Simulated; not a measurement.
# KF2H, ωPBEh: a self-consistent calculation at fixed positions

Program: an electronic-structure code (development build), plane waves with its own PAW datasets. The cell is a known structure type with other elements put in, at an estimated volume. It was generated, and needn't be a real material.

## Input

Lengths are in Å, energies in eV and positions fractional. Keys for the starting density, mixing and convergence are left out.

```yaml
crystal:
  lattice:
    - [0.0, -2.053273, 3.271173]
    - [1.312389, -1.579103, -3.271173]
    - [5.682956, 0.0, 0.0]
  atoms:
    - { symbol: K, position: [0.0, 0.0, 0.0] }
    - { symbol: F, position: [0.5833, 0.1666, 0.2501] }
    - { symbol: F, position: [0.4167, 0.8334, 0.7499] }
    - { symbol: H, position: [0.5, 0.0, 0.5] }
kpoints:
  mp_grid: { grid: [4, 4, 2], shift: [0, 0, 0] }
magnetization:
  spin_polarized: false
scf:
  occupations: { method: fermi_dirac }
hamiltonian:
  pseudopotentials: { kind: paw }
  xc: wpbeh
basis:
  ecutwfc: 420
```

## Result

The hybrid ran on the mesh above. Its free energy and density were then corrected to a 6×6×4 mesh, by adding the change that a PBE run showed between the two meshes.

- Free energy: -3175.4252 eV per cell, -793.8563 eV per atom (its zero depends on the PAW datasets)
- Valence electrons: 24
- k-points at the start of the run: 14
- Spin: not polarised

Electrons near each atom are the smooth valence density's integral over a sphere (radii in Å: K 1.40, F 0.96, H 0.66). The spheres may overlap, only waves up to 11 Å⁻¹ are summed, and the values aren't ionic charges.

| Atom | Electrons |
|---|---|
| K 1 | 7.88 |
| F 2 | 6.73 |
| F 3 | 6.73 |
| H 4 | 0.56 |

Long-wave Fourier components of the smooth valence density, as the integral over the cell of the density times exp(-iG·r), in electrons:

| h k l | d, Å | Re | Im |
|---|---|---|---|
| 0 0 1 | 5.227 | 6.43 | 0.00 |
| 0 1 1 | 3.271 | -5.03 | 0.00 |
| 1 0 0 | 3.271 | -5.03 | 0.00 |
| 1 -1 0 | 3.271 | -5.03 | 0.00 |
| 0 1 0 | 3.076 | 11.3 | 0.00 |
| 1 0 1 | 3.076 | 11.3 | 0.00 |
| 1 -1 -1 | 3.076 | 11.3 | 0.00 |
| 0 0 2 | 2.614 | -5.49 | 0.00 |
| 1 -1 1 | 2.545 | -0.35 | 0.00 |
| 0 1 2 | 2.545 | -0.35 | 0.00 |
| 1 0 -1 | 2.545 | -0.35 | 0.00 |
| 0 1 -1 | 2.288 | 11.4 | 0.00 |
| 1 0 2 | 2.288 | 11.4 | 0.00 |
| 1 -1 -2 | 2.288 | 11.4 | 0.00 |

This state isn't known to be the ground state.
